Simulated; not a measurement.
# Co2MnGa, PBE: a self-consistent calculation at fixed positions

Program: an electronic-structure code (development build), plane waves with its own PAW datasets. The cell is a known structure type with other elements put in, at an estimated volume. It was generated, and needn't be a real material.

## Input

Lengths are in Å, energies in eV and positions fractional. Keys for the starting density, mixing and convergence are left out.

```yaml
crystal:
  lattice:
    - [0.0, 2.897481, 2.897481]
    - [2.897481, 0.0, 2.897481]
    - [2.897481, 2.897481, 0.0]
  atoms:
    - { symbol: Co, position: [0.25, 0.25, 0.25] }
    - { symbol: Co, position: [0.75, 0.75, 0.75] }
    - { symbol: Mn, position: [0.5, 0.5, 0.5] }
    - { symbol: Ga, position: [0.0, 0.0, 0.0] }
kpoints:
  mp_grid: { grid: [5, 5, 5], shift: [0.0, 0.0, 0.0] }
magnetization:
  spin_polarized: false
scf:
  occupations: { method: fermi_dirac }
  lower_state_search: "off"
hamiltonian:
  pseudopotentials: { kind: paw }
  xc: pbe
basis:
  ecutwfc: 420
```

## Result

- Free energy: -17933.7897 eV per cell, -4483.4474 eV per atom (its zero depends on the PAW datasets)
- Energy extrapolated to zero smearing: -17933.5923 eV per cell
- Valence electrons: 62
- k-points at the start of the run: 10
- Spin: not polarised

Electrons near each atom are the smooth valence density's integral over a sphere (radii in Å: Co 1.39, Mn 1.40, Ga 1.40). The spheres may overlap, only waves up to 11 Å⁻¹ are summed, and the values aren't ionic charges.

| Atom | Electrons |
|---|---|
| Co 1 | 16.75 |
| Co 2 | 16.75 |
| Mn 3 | 14.58 |
| Ga 4 | 12.34 |

Long-wave Fourier components of the smooth valence density, as its integral over the cell times exp(-iG·r), in electrons:

| h k l | d, Å | Re | Im |
|---|---|---|---|
| 0 0 1 | 3.346 | -1.46 | 0.00 |
| 0 1 0 | 3.346 | -1.46 | 0.00 |
| 1 0 0 | 3.346 | -1.46 | 0.00 |
| 1 1 1 | 3.346 | -1.46 | 0.00 |
| 0 1 1 | 2.897 | -5.69 | 0.00 |
| 1 0 1 | 2.897 | -5.69 | 0.00 |
| 1 1 0 | 2.897 | -5.69 | 0.00 |
| 1 2 1 | 2.049 | 34.1 | 0.00 |
| 2 1 1 | 2.049 | 34.1 | 0.00 |
| 0 1 -1 | 2.049 | 34.1 | 0.00 |
| 1 0 -1 | 2.049 | 34.1 | 0.00 |
| 1 1 2 | 2.049 | 34.1 | 0.00 |
| 1 -1 0 | 2.049 | 34.1 | 0.00 |
| 0 1 2 | 1.747 | -0.19 | 0.00 |

This state isn't known to be the ground state.
